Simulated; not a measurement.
# Co2Dy2Si4, PBE: a self-consistent calculation at fixed positions

Program: an electronic-structure code (development build), plane waves with its own PAW datasets. The cell is strained, with displaced atoms. It was generated, and needn't be a real material.

## Input

Lengths are in Å, energies in eV and positions fractional. Keys for the starting density, mixing and convergence are left out.

```yaml
crystal:
  lattice:
    - [3.949177, 0.018901, -0.028111]
    - [1.936139, -8.046685, 0.009912]
    - [0.027787, 0.011646, -3.88765]
  atoms:
    - { symbol: Co, position: [0.681621, 0.667212, 0.253809] }
    - { symbol: Co, position: [0.38333, 0.30833, 0.720146] }
    - { symbol: Dy, position: [0.112649, 0.802042, 0.757646] }
    - { symbol: Dy, position: [0.90032, 0.192202, 0.273033] }
    - { symbol: Si, position: [0.462568, 0.050888, 0.779024] }
    - { symbol: Si, position: [0.532262, 0.928744, 0.245472] }
    - { symbol: Si, position: [0.249009, 0.49995, 0.173793] }
    - { symbol: Si, position: [0.77361, 0.501205, 0.743439] }
kpoints:
  mp_grid: { grid: [5, 3, 5], shift: [0.0, 0.0, 0.5] }
magnetization:
  spin_polarized: false
scf:
  occupations: { method: fermi_dirac }
  lower_state_search: "off"
hamiltonian:
  pseudopotentials: { kind: paw }
  xc: pbe
basis:
  ecutwfc: 420
```

## Result

- Free energy: -34002.9316 eV per cell, -4250.3664 eV per atom (its zero depends on the PAW datasets)
- Energy extrapolated to zero smearing: -34002.1888 eV per cell
- Valence electrons: 90
- k-points at the start of the run: 38
- Spin: not polarised

Electrons near each atom are the smooth valence density's integral over a sphere (radii in Å: Co 1.39, Dy 1.40, Si 1.40). The spheres may overlap, only waves up to 11 Å⁻¹ are summed, and the values aren't ionic charges.

| Atom | Electrons |
|---|---|
| Co 1 | 17.24 |
| Co 2 | 17.11 |
| Dy 3 | 18.06 |
| Dy 4 | 18.06 |
| Si 5 | 4.23 |
| Si 6 | 4.18 |
| Si 7 | 3.56 |
| Si 8 | 3.55 |

Long-wave Fourier components of the smooth valence density, as its integral over the cell times exp(-iG·r), in electrons:

| h k l | d, Å | Re | Im |
|---|---|---|---|
| 0 1 0 | 8.056 | -1.82 | -0.41 |
| 0 2 0 | 4.028 | -34.4 | -3.29 |
| 0 0 1 | 3.887 | -3.16 | 0.08 |
| 1 0 0 | 3.844 | 3.39 | 2.36 |
| 1 1 0 | 3.827 | 7.73 | 0.83 |
| 0 1 -1 | 3.509 | 0.97 | 3.12 |
| 0 1 1 | 3.493 | -0.44 | 5.97 |
| 1 -1 0 | 3.196 | 13.9 | -6.54 |
| 1 2 0 | 3.167 | 18.5 | -1.64 |
| 0 2 -1 | 2.805 | 35.7 | 3.30 |
| 0 2 1 | 2.789 | -29.2 | -2.95 |
| 1 0 1 | 2.754 | 32.9 | -4.78 |
| 1 1 1 | 2.744 | -32.2 | 2.82 |
| 1 0 -1 | 2.713 | -31.3 | 3.55 |

This state isn't known to be the ground state.
